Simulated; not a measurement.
# Si2EuTi2, PBEsol: a self-consistent calculation at fixed positions

Program: an electronic-structure code (development build), plane waves with its own PAW datasets. The cell is a known structure type with other elements put in, at an estimated volume. It was generated, and needn't be a real material.

## Input

Lengths are in Å, energies in eV and positions fractional. Keys for the starting density, mixing and convergence are left out.

```yaml
crystal:
  lattice:
    - [0.0, 4.33790414, 0.0]
    - [4.33790414, 0.0, 0.0]
    - [2.16895207, 2.16895207, -5.05036066]
  atoms:
    - { symbol: Si, position: [0.368, 0.368, 0.264] }
    - { symbol: Si, position: [0.632, 0.632, 0.736] }
    - { symbol: Eu, position: [0.0, 0.0, 0.0], spin: 7, spin_axis: [0.0, 1.0, 0.0] }
    - { symbol: Ti, position: [0.75, 0.25, 0.5], spin: 1, spin_axis: [0.0, 1.0, 0.0] }
    - { symbol: Ti, position: [0.25, 0.75, 0.5], spin: 1, spin_axis: [0.0, 1.0, 0.0] }
kpoints:
  mp_grid: { grid: [5, 5, 4], shift: [0.0, 0.0, 0.5] }
magnetization:
  noncollinear: true
  spin_orbit: false
scf:
  occupations: { method: fermi_dirac }
hamiltonian:
  pseudopotentials: { kind: paw }
  xc: pbesol
basis:
  ecutwfc: 420
```

## Result

- Free energy: -14857.5450 eV per cell, -2971.5090 eV per atom (its zero depends on the PAW datasets)
- Energy extrapolated to zero smearing: -14857.4405 eV per cell
- Valence electrons: 49
- k-points at the start of the run: 30
- Spin: spinor wavefunctions
- Total spin moment of the cell: about (0.0, 6.9, 0.0) μB

Electrons near each atom are the smooth valence density's integral over a sphere (radii in Å: Si 1.40, Eu 1.40, Ti 1.40). The spheres may overlap, only waves up to 11 Å⁻¹ are summed, and the values aren't ionic charges. The spin moments are the program's own, under a smooth weight round each atom that overlaps its neighbours', so an atom can show some of a neighbour's spin and they needn't add up to the total.

| Atom | Electrons | Spin moment (x, y, z), μB |
|---|---|---|
| Si 1 | 3.62 | 0.00, -0.02, 0.00 |
| Si 2 | 3.62 | 0.00, -0.02, 0.00 |
| Eu 3 | 14.78 | 0.00, 6.27, 0.00 |
| Ti 4 | 11.12 | 0.00, 0.03, 0.00 |
| Ti 5 | 11.12 | 0.00, 0.03, 0.00 |

Long-wave Fourier components of the smooth valence density, as its integral over the cell times exp(-iG·r), in electrons:

| h k l | d, Å | Re | Im |
|---|---|---|---|
| 0 0 1 | 5.050 | -6.79 | 0.00 |
| 0 1 0 | 3.986 | 9.24 | 0.00 |
| 0 1 1 | 3.986 | 9.24 | 0.00 |
| 1 0 0 | 3.986 | 9.24 | 0.00 |
| 1 0 1 | 3.986 | 9.24 | 0.00 |
| 1 1 1 | 3.067 | -2.55 | 0.00 |
| 1 -1 0 | 3.067 | -2.55 | 0.00 |
| 0 1 2 | 2.660 | 9.87 | 0.00 |
| 0 1 -1 | 2.660 | 9.87 | 0.00 |
| 1 0 2 | 2.660 | 9.87 | 0.00 |
| 1 0 -1 | 2.660 | 9.87 | 0.00 |
| 1 1 0 | 2.622 | 21.2 | 0.00 |
| 1 1 2 | 2.622 | 21.2 | 0.00 |
| 1 -1 1 | 2.622 | 21.2 | 0.00 |

This state isn't known to be the ground state.
